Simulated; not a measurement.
# Mo4N2, revPBE0: a self-consistent calculation at fixed positions

Program: an electronic-structure code (development build), plane waves with its own PAW datasets. The cell matches entry 1541975 of the Crystallography Open Database, at 1.028 times its volume per atom.

## Input

Lengths are in Å, energies in eV and positions fractional. Keys for the starting density, mixing and convergence are left out.

```yaml
crystal:
  lattice:
    - [0.0, 4.238965, 0.0]
    - [4.238965, 0.0, 0.0]
    - [2.119482, 2.119482, -4.037109]
  atoms:
    - { symbol: Mo, position: [0.258, 0.258, 0.484], spin: 2.0 }
    - { symbol: Mo, position: [0.008, 0.508, 0.984], spin: 2.0 }
    - { symbol: Mo, position: [0.492, 0.992, 0.016], spin: 2.0 }
    - { symbol: Mo, position: [0.742, 0.742, 0.516], spin: 2.0 }
    - { symbol: "N", position: [0.0, 0.0, 0.0], spin: 0.0 }
    - { symbol: "N", position: [0.75, 0.25, 0.5], spin: 0.0 }
kpoints:
  mp_grid: { grid: [3, 3, 3], shift: [0, 0, 0] }
magnetization:
  spin_polarized: true
scf:
  occupations: { method: fermi_dirac }
hamiltonian:
  pseudopotentials: { kind: paw }
  xc: revpbe0
basis:
  ecutwfc: 420
```

## Result

The hybrid ran on the mesh above. Its free energy and density were then corrected to a 5×5×5 mesh, by adding the change that a revPBE run showed between the two meshes.

- Free energy: -20615.7286 eV per cell, -3435.9548 eV per atom (its zero depends on the PAW datasets)
- Valence electrons: 66
- k-points at the start of the run: 6
- Spin: collinear
- Total spin moment of the cell: about -0.3 μB

Electrons near each atom are the smooth valence density's integral over a sphere (radii in Å: Mo 1.40, N 1.02). The spheres may overlap, only waves up to 11 Å⁻¹ are summed, and the values aren't ionic charges. The spin moments are the program's own, from other spheres that don't overlap.

| Atom | Electrons | Spin moment, μB |
|---|---|---|
| Mo 1 | 12.96 | -0.04 |
| Mo 2 | 12.96 | -0.04 |
| Mo 3 | 12.96 | -0.04 |
| Mo 4 | 12.96 | -0.04 |
| N 5 | 5.21 | 0.00 |
| N 6 | 5.21 | 0.00 |

Long-wave Fourier components of the smooth valence density, as its integral over the cell times exp(-iG·r), in electrons:

| h k l | d, Å | Re | Im |
|---|---|---|---|
| 0 1 0 | 3.753 | 2.78 | -2.78 |
| 0 1 1 | 3.753 | 2.78 | 2.78 |
| 1 0 0 | 3.753 | 2.78 | 2.78 |
| 1 0 1 | 3.753 | 2.78 | -2.78 |
| 1 1 0 | 2.407 | -17.7 | 0.00 |
| 1 1 2 | 2.407 | -17.7 | 0.00 |
| 1 -1 1 | 2.407 | -17.7 | 0.00 |
| 1 -1 -1 | 2.407 | -17.7 | 0.00 |
| 0 1 2 | 2.272 | 4.02 | -4.02 |
| 0 1 -1 | 2.272 | 4.02 | 4.02 |
| 1 0 2 | 2.272 | 4.02 | 4.02 |
| 1 0 -1 | 2.272 | 4.02 | -4.02 |
| 0 2 1 | 2.119 | 23.5 | 0.00 |
| 2 0 1 | 2.119 | 23.5 | 0.00 |

This state isn't known to be the ground state.
